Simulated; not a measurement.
# Os2O4Tl2, PBEsol +U: a self-consistent calculation at fixed positions

Program: an electronic-structure code (development build), plane waves with its own PAW datasets. The cell is a known structure type with other elements put in, at an estimated volume. It was generated, and needn't be a real material.

## Input

Lengths are in Å, energies in eV and positions fractional. Keys for the starting density, mixing and convergence are left out.

```yaml
crystal:
  lattice:
    - [5.614547, 0.0, 0.0]
    - [-2.807273, 4.862344, 0.0]
    - [0.0, -3.241559, 4.928791]
  atoms:
    - { symbol: Os, position: [0.372, 0.744, 0.116] }
    - { symbol: Os, position: [0.628, 0.256, 0.884] }
    - { symbol: O, position: [0.5, 0.0, 0.5] }
    - { symbol: O, position: [0.5, 0.0, 0.0] }
    - { symbol: O, position: [0.0, 0.5, 0.0] }
    - { symbol: O, position: [0.5, 0.5, 0.0] }
    - { symbol: Tl, position: [0.124, 0.248, 0.372] }
    - { symbol: Tl, position: [0.876, 0.752, 0.628] }
kpoints:
  mp_grid: { grid: [4, 5, 4], shift: [0.5, 0.0, 0.0] }
magnetization:
  spin_polarized: true
scf:
  occupations: { method: fermi_dirac, width: 0.0245 }
hamiltonian:
  pseudopotentials: { kind: paw }
  xc: pbesol
  hubbard:
    projectors: all-electron-ortho-atomic
    sites: [{ species: Os, l: d, u: 3.99, j: 0.86 }]
    double_counting: amf
basis:
  ecutwfc: 420
```

## Result

- Free energy: -47325.2973 eV per cell, -5915.6622 eV per atom (its zero depends on the PAW datasets)
- Energy extrapolated to zero smearing: -47325.2941 eV per cell
- Valence electrons: 82
- k-points at the start of the run: 40
- Spin: collinear, with every site's spin moment under 0.01 μB

Electrons near each atom are the smooth valence density's integral over a sphere (radii in Å: Os 1.40, O 0.95, Tl 1.40). The spheres may overlap, only waves up to 11 Å⁻¹ are summed, and the values aren't ionic charges.

| Atom | Electrons |
|---|---|
| Os 1 | 16.79 |
| Os 2 | 16.79 |
| O 3 | 5.75 |
| O 4 | 6.07 |
| O 5 | 6.07 |
| O 6 | 6.07 |
| Tl 7 | 11.21 |
| Tl 8 | 11.21 |

Long-wave Fourier components of the smooth valence density, as its integral over the cell times exp(-iG·r), in electrons:

| h k l | d, Å | Re | Im |
|---|---|---|---|
| 0 0 1 | 4.929 | 15.5 | 0.00 |
| 1 -1 0 | 4.619 | -13.7 | 0.00 |
| 0 1 -1 | 4.619 | -13.7 | 0.00 |
| 1 0 0 | 4.619 | -13.7 | 0.00 |
| 0 1 0 | 4.062 | -0.60 | 0.00 |
| 1 0 -1 | 4.062 | -0.60 | 0.00 |
| 1 -1 1 | 4.062 | -0.60 | 0.00 |
| 1 -1 -1 | 2.943 | -30.9 | 0.00 |
| 0 1 -2 | 2.943 | -30.9 | 0.00 |
| 1 0 1 | 2.943 | -30.9 | 0.00 |
| 1 1 -1 | 2.807 | 29.5 | 0.00 |
| 1 -2 1 | 2.807 | 29.5 | 0.00 |
| 2 -1 0 | 2.807 | 29.5 | 0.00 |
| 1 0 -2 | 2.527 | -6.57 | 0.00 |

This state isn't known to be the ground state.
